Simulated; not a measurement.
# Hf2Ge2Te2, r2SCAN: a self-consistent calculation at fixed positions

Program: an electronic-structure code (development build), plane waves with its own PAW datasets. The cell is a known structure type with other elements put in, at an estimated volume. It was generated, and needn't be a real material.

## Input

Lengths are in Å, energies in eV and positions fractional. Keys for the starting density, mixing and convergence are left out.

```yaml
crystal:
  lattice:
    - [3.712447, 0.0, 0.0]
    - [0.0, 3.712447, 0.0]
    - [0.0, 0.0, 9.842538]
  atoms:
    - { symbol: Hf, position: [0.0, 0.5, 0.217] }
    - { symbol: Hf, position: [0.5, 0.0, 0.783] }
    - { symbol: Ge, position: [0.0, 0.0, 0.0] }
    - { symbol: Ge, position: [0.5, 0.5, 0.0] }
    - { symbol: Te, position: [0.0, 0.5, 0.645] }
    - { symbol: Te, position: [0.5, 0.0, 0.355] }
kpoints:
  mp_grid: { grid: [5, 5, 2], shift: [0.0, 0.0, 0.0] }
magnetization:
  spin_polarized: false
scf:
  occupations: { method: fermi_dirac }
  lower_state_search: "off"
hamiltonian:
  pseudopotentials: { kind: paw }
  xc: r2scan
basis:
  ecutwfc: 500
```

## Result

- Free energy: -54066.1487 eV per cell, -9011.0248 eV per atom (its zero depends on the PAW datasets)
- Energy extrapolated to zero smearing: -54066.1348 eV per cell
- Valence electrons: 112
- k-points at the start of the run: 12
- Spin: not polarised

Electrons near each atom are the smooth valence density's integral over a sphere (radii in Å: Hf 1.40, Ge 1.40, Te 1.40). The spheres may overlap, only waves up to 11 Å⁻¹ are summed, and the values aren't ionic charges.

| Atom | Electrons |
|---|---|
| Hf 1 | 23.86 |
| Hf 2 | 23.86 |
| Ge 3 | 13.26 |
| Ge 4 | 13.26 |
| Te 5 | 14.30 |
| Te 6 | 14.30 |

Long-wave Fourier components of the smooth valence density, as its integral over the cell times exp(-iG·r), in electrons:

| h k l | d, Å | Re | Im |
|---|---|---|---|
| 0 0 1 | 9.842 | 18.6 | 0.00 |
| 0 0 2 | 4.921 | -22.5 | 0.00 |
| 0 1 1 | 3.474 | 0.00 | 20.2 |
| 0 1 -1 | 3.474 | 0.00 | -20.2 |
| 1 0 1 | 3.474 | 0.00 | -20.2 |
| 1 0 -1 | 3.474 | 0.00 | 20.2 |
| 0 0 3 | 3.281 | 17.3 | 0.00 |
| 0 1 2 | 2.964 | 0.00 | 32.0 |
| 0 1 -2 | 2.964 | 0.00 | -32.0 |
| 1 0 2 | 2.964 | 0.00 | -32.0 |
| 1 0 -2 | 2.964 | 0.00 | 32.0 |
| 1 1 0 | 2.625 | -30.1 | 0.00 |
| 1 -1 0 | 2.625 | -30.1 | 0.00 |
| 1 1 1 | 2.536 | 20.9 | 0.00 |

This state isn't known to be the ground state.
